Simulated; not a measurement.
# HSiGaCa, PBE: a self-consistent calculation at fixed positions

Program: an electronic-structure code (development build), plane waves with its own PAW datasets. The cell is strained, with displaced atoms. It was generated, and needn't be a real material.

## Input

Lengths are in Å, energies in eV and positions fractional. Keys for the starting density, mixing and convergence are left out.

```yaml
crystal:
  lattice:
    - [4.104566, -0.030542, 0.054592]
    - [-2.078734, 3.74311, -0.14881]
    - [0.063555, -0.16335, 4.753401]
  atoms:
    - { symbol: H, position: [0.631635, 0.34236, 0.902828] }
    - { symbol: Si, position: [0.363799, 0.703073, 0.44754] }
    - { symbol: Ga, position: [0.63605, 0.328449, 0.559359] }
    - { symbol: Ca, position: [0.005217, 0.984392, 0.984293] }
kpoints:
  mp_grid: { grid: [5, 5, 4], shift: [0.5, 0.0, 0.5] }
magnetization:
  spin_polarized: false
scf:
  occupations: { method: fermi_dirac }
  lower_state_search: "off"
hamiltonian:
  pseudopotentials: { kind: paw }
  xc: pbe
basis:
  ecutwfc: 420
```

## Result

- Free energy: -6252.7205 eV per cell, -1563.1801 eV per atom (its zero depends on the PAW datasets)
- Energy extrapolated to zero smearing: -6252.7153 eV per cell
- Valence electrons: 28
- k-points at the start of the run: 50
- Spin: not polarised

Electrons near each atom are the smooth valence density's integral over a sphere (radii in Å: H 0.66, Si 1.40, Ga 1.40, Ca 1.40). The spheres may overlap, only waves up to 11 Å⁻¹ are summed, and the values aren't ionic charges.

| Atom | Electrons |
|---|---|
| H 1 | 0.69 |
| Si 2 | 3.30 |
| Ga 3 | 12.32 |
| Ca 4 | 8.40 |

Long-wave Fourier components of the smooth valence density, as its integral over the cell times exp(-iG·r), in electrons:

| h k l | d, Å | Re | Im |
|---|---|---|---|
| 0 0 1 | 4.744 | -4.37 | 4.43 |
| 0 1 0 | 3.721 | 0.70 | -7.12 |
| 1 -1 0 | 3.614 | 1.69 | -9.45 |
| 1 0 0 | 3.573 | -1.82 | 6.55 |
| 0 1 -1 | 3.028 | 5.99 | 7.67 |
| 1 -1 1 | 2.954 | 12.7 | 5.21 |
| 1 0 -1 | 2.867 | 13.9 | -3.69 |
| 1 0 1 | 2.842 | 7.92 | -6.98 |
| 0 1 1 | 2.838 | 12.4 | 5.36 |
| 1 -1 -1 | 2.801 | 4.67 | 6.25 |
| 0 0 2 | 2.372 | 10.6 | -3.72 |
| 1 -2 0 | 2.135 | 11.6 | 0.25 |
| 1 1 0 | 2.111 | 11.5 | 1.89 |
| 0 1 -2 | 2.064 | 5.05 | -7.09 |

This state isn't known to be the ground state.
